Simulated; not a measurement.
# Li4N4B4, a composed functional: a self-consistent calculation at fixed positions

Program: an electronic-structure code (development build), plane waves with its own PAW datasets. The cell is a known structure type with other elements put in, then strained and with its atoms displaced. It was generated, and needn't be a real material.

## Input

Lengths are in Å, energies in eV and positions fractional. Keys for the starting density, mixing and convergence are left out.

```yaml
crystal:
  lattice:
    - [0.000475, 4.348438, 2.891201]
    - [-0.000163, -4.369024, 2.922012]
    - [4.963887, 0.010658, -2.90634]
  atoms:
    - { symbol: Li, position: [0.489653, 0.519839, 0.945095] }
    - { symbol: Li, position: [0.957245, 0.507729, 0.526957] }
    - { symbol: Li, position: [0.964038, 0.547899, 0.969776] }
    - { symbol: Li, position: [0.043237, 0.988022, 0.459386] }
    - { symbol: "N", position: [0.549836, 0.279604, 0.545334] }
    - { symbol: "N", position: [0.275904, 0.014094, 0.995397] }
    - { symbol: "N", position: [0.551826, 0.693219, 0.491739] }
    - { symbol: "N", position: [0.734475, 0.007062, 0.989948] }
    - { symbol: B, position: [0.260924, 0.303402, 0.223638] }
    - { symbol: B, position: [0.522705, 0.987813, 0.314587] }
    - { symbol: B, position: [0.783193, 0.670408, 0.74754] }
    - { symbol: B, position: [0.426119, 0.075013, 0.727029] }
kpoints:
  mp_grid: { grid: [4, 4, 4], shift: [0.0, 0.0, 0.0] }
magnetization:
  spin_polarized: false
scf:
  occupations: { method: tetrahedron }
  lower_state_search: "off"
hamiltonian:
  pseudopotentials: { kind: paw }
  xc: { exchange: { rpw86: 0.44, pbe: 0.56 }, correlation: lyp }
basis:
  ecutwfc: 420
```

## Result

- Free energy: -2982.6219 eV per cell, -248.5518 eV per atom (its zero depends on the PAW datasets)
- Valence electrons: 44
- k-points at the start of the run: 36
- Spin: not polarised

Electrons near each atom are the smooth valence density's integral over a sphere (radii in Å: Li 1.40, N 1.02, B 1.15). The spheres may overlap, only waves up to 11 Å⁻¹ are summed, and the values aren't ionic charges.

| Atom | Electrons |
|---|---|
| Li 1 | 2.96 |
| Li 2 | 3.06 |
| Li 3 | 3.23 |
| Li 4 | 3.00 |
| N 5 | 4.95 |
| N 6 | 4.61 |
| N 7 | 4.68 |
| N 8 | 4.43 |
| B 9 | 2.50 |
| B 10 | 2.58 |
| B 11 | 2.97 |
| B 12 | 2.58 |

Long-wave Fourier components of the smooth valence density, as its integral over the cell times exp(-iG·r), in electrons:

| h k l | d, Å | Re | Im |
|---|---|---|---|
| 0 0 1 | 4.964 | -0.70 | 2.71 |
| 0 1 0 | 4.359 | 4.00 | -0.17 |
| 0 1 -1 | 4.359 | 6.57 | 1.98 |
| 1 -1 0 | 4.359 | 1.72 | -5.14 |
| 1 0 0 | 4.337 | -8.11 | 2.37 |
| 1 0 -1 | 4.336 | 6.97 | -1.54 |
| 1 -1 1 | 3.276 | 2.73 | 0.97 |
| 1 -1 -1 | 3.275 | -5.69 | 1.88 |
| 1 1 -1 | 2.907 | -2.12 | 1.83 |
| 0 1 1 | 2.734 | 3.25 | -1.76 |
| 0 1 -2 | 2.734 | 3.53 | 0.31 |
| 1 0 1 | 2.729 | 0.18 | -2.38 |
| 1 0 -2 | 2.728 | -1.19 | 1.79 |
| 1 -2 1 | 2.521 | -6.41 | 3.77 |

This state isn't known to be the ground state.
